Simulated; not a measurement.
# SrSi2Ir2, PBE: a self-consistent calculation at fixed positions

Program: an electronic-structure code (development build), plane waves with its own PAW datasets. The cell is a known structure type with other elements put in, then strained and with its atoms displaced. It was generated, and needn't be a real material.

## Input

Lengths are in Å, energies in eV and positions fractional. Keys for the starting density, mixing and convergence are left out.

```yaml
crystal:
  lattice:
    - [-0.025964, 4.000567, -0.00542]
    - [4.055774, -0.025964, 0.00739]
    - [2.005737, 1.994024, -4.986603]
  atoms:
    - { symbol: Sr, position: [0.990797, 0.996756, 0.011261] }
    - { symbol: Si, position: [0.330946, 0.358868, 0.292806] }
    - { symbol: Si, position: [0.632056, 0.649538, 0.750306] }
    - { symbol: Ir, position: [0.729398, 0.221435, 0.505622] }
    - { symbol: Ir, position: [0.295733, 0.714809, 0.490194] }
kpoints:
  mp_grid: { grid: [5, 5, 4], shift: [0.0, 0.5, 0.5] }
magnetization:
  spin_polarized: false
scf:
  occupations: { method: fermi_dirac }
  lower_state_search: "off"
hamiltonian:
  pseudopotentials: { kind: paw }
  xc: pbe
basis:
  ecutwfc: 420
```

## Result

- Free energy: -28688.9036 eV per cell, -5737.7807 eV per atom (its zero depends on the PAW datasets)
- Energy extrapolated to zero smearing: -28688.8780 eV per cell
- Valence electrons: 52
- k-points at the start of the run: 50
- Spin: not polarised

Electrons near each atom are the smooth valence density's integral over a sphere (radii in Å: Sr 1.40, Si 1.40, Ir 1.40). The spheres may overlap, only waves up to 11 Å⁻¹ are summed, and the values aren't ionic charges.

| Atom | Electrons |
|---|---|
| Sr 1 | 8.26 |
| Si 2 | 4.71 |
| Si 3 | 4.17 |
| Ir 4 | 16.57 |
| Ir 5 | 16.57 |

Long-wave Fourier components of the smooth valence density, as its integral over the cell times exp(-iG·r), in electrons:

| h k l | d, Å | Re | Im |
|---|---|---|---|
| 0 0 1 | 4.987 | -21.1 | -0.81 |
| 0 1 0 | 3.762 | 3.23 | 0.07 |
| 0 1 1 | 3.752 | 5.05 | 0.47 |
| 1 0 1 | 3.716 | 7.08 | -0.26 |
| 1 0 0 | 3.709 | -1.14 | 0.48 |
| 1 -1 0 | 2.866 | -11.6 | 5.68 |
| 1 1 1 | 2.830 | -12.3 | -2.61 |
| 0 1 -1 | 2.576 | 4.42 | 0.34 |
| 0 1 2 | 2.567 | 2.77 | -1.23 |
| 1 0 2 | 2.560 | 2.86 | -0.36 |
| 1 0 -1 | 2.554 | 8.96 | 0.37 |
| 0 0 2 | 2.494 | 18.3 | 0.25 |
| 1 -1 1 | 2.490 | 18.7 | -4.37 |
| 1 -1 -1 | 2.481 | 18.1 | -4.18 |

This state isn't known to be the ground state.
